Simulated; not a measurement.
# Sc2Sr2Cu2S6, a composed functional: a self-consistent calculation at fixed positions

Program: an electronic-structure code (development build), plane waves with its own PAW datasets. The cell is a known structure type with other elements put in, at an estimated volume. It was generated, and needn't be a real material.

## Input

Lengths are in Å, energies in eV and positions fractional. Keys for the starting density, mixing and convergence are left out.

```yaml
crystal:
  lattice:
    - [3.885785, 0.0, 0.0]
    - [1.942892, -6.41403, 0.0]
    - [0.0, 0.0, -9.992136]
  atoms:
    - { symbol: Sc, position: [0.0, 0.0, 0.0] }
    - { symbol: Sc, position: [0.0, 0.0, 0.5] }
    - { symbol: Sr, position: [0.74764, 0.50472, 0.75] }
    - { symbol: Sr, position: [0.25236, 0.49528, 0.25] }
    - { symbol: Cu, position: [0.47116, 0.05768, 0.75] }
    - { symbol: Cu, position: [0.52884, 0.94232, 0.25] }
    - { symbol: S, position: [0.3642, 0.2716, 0.9342] }
    - { symbol: S, position: [0.6358, 0.7284, 0.4342] }
    - { symbol: S, position: [0.6358, 0.7284, 0.0658] }
    - { symbol: S, position: [0.3642, 0.2716, 0.5658] }
    - { symbol: S, position: [0.0755, 0.849, 0.75] }
    - { symbol: S, position: [0.9245, 0.151, 0.25] }
kpoints:
  mp_grid: { grid: [5, 3, 2], shift: [0.5, 0.0, 0.5] }
magnetization:
  spin_polarized: false
scf:
  occupations: { method: gaussian, width: 0.1762 }
  lower_state_search: "off"
hamiltonian:
  pseudopotentials: { kind: paw }
  xc: { exchange: r2scan, correlation: pbesol }
basis:
  ecutwfc: 500
```

## Result

- Free energy: -30158.4258 eV per cell, -2513.2021 eV per atom (its zero depends on the PAW datasets)
- Energy extrapolated to zero smearing: -30158.4258 eV per cell
- Valence electrons: 116
- k-points at the start of the run: 8
- Spin: not polarised

Electrons near each atom are the smooth valence density's integral over a sphere (radii in Å: Sc 1.40, Sr 1.40, Cu 1.40, S 1.32). The spheres may overlap, only waves up to 11 Å⁻¹ are summed, and the values aren't ionic charges.

| Atom | Electrons |
|---|---|
| Sc 1 | 9.37 |
| Sc 2 | 9.37 |
| Sr 3 | 7.99 |
| Sr 4 | 7.99 |
| Cu 5 | 18.82 |
| Cu 6 | 18.82 |
| S 7 | 5.45 |
| S 8 | 5.45 |
| S 9 | 5.45 |
| S 10 | 5.45 |
| S 11 | 5.54 |
| S 12 | 5.54 |

Long-wave Fourier components of the smooth valence density, as its integral over the cell times exp(-iG·r), in electrons:

| h k l | d, Å | Re | Im |
|---|---|---|---|
| 0 1 0 | 6.414 | 39.0 | 0.00 |
| 0 1 1 | 5.398 | 11.7 | 0.00 |
| 0 1 -1 | 5.398 | -11.7 | 0.00 |
| 0 0 2 | 4.996 | -27.9 | 0.00 |
| 0 1 2 | 3.942 | -8.88 | 0.00 |
| 0 1 -2 | 3.942 | -8.88 | 0.00 |
| 1 0 0 | 3.719 | -19.9 | 0.00 |
| 1 1 0 | 3.719 | -19.9 | 0.00 |
| 1 0 1 | 3.485 | 1.98 | 0.00 |
| 1 0 -1 | 3.485 | -1.98 | 0.00 |
| 1 1 1 | 3.485 | -1.98 | 0.00 |
| 1 1 -1 | 3.485 | 1.98 | 0.00 |
| 0 2 0 | 3.207 | 32.0 | 0.00 |
| 0 2 1 | 3.054 | 13.6 | 0.00 |

This state isn't known to be the ground state.
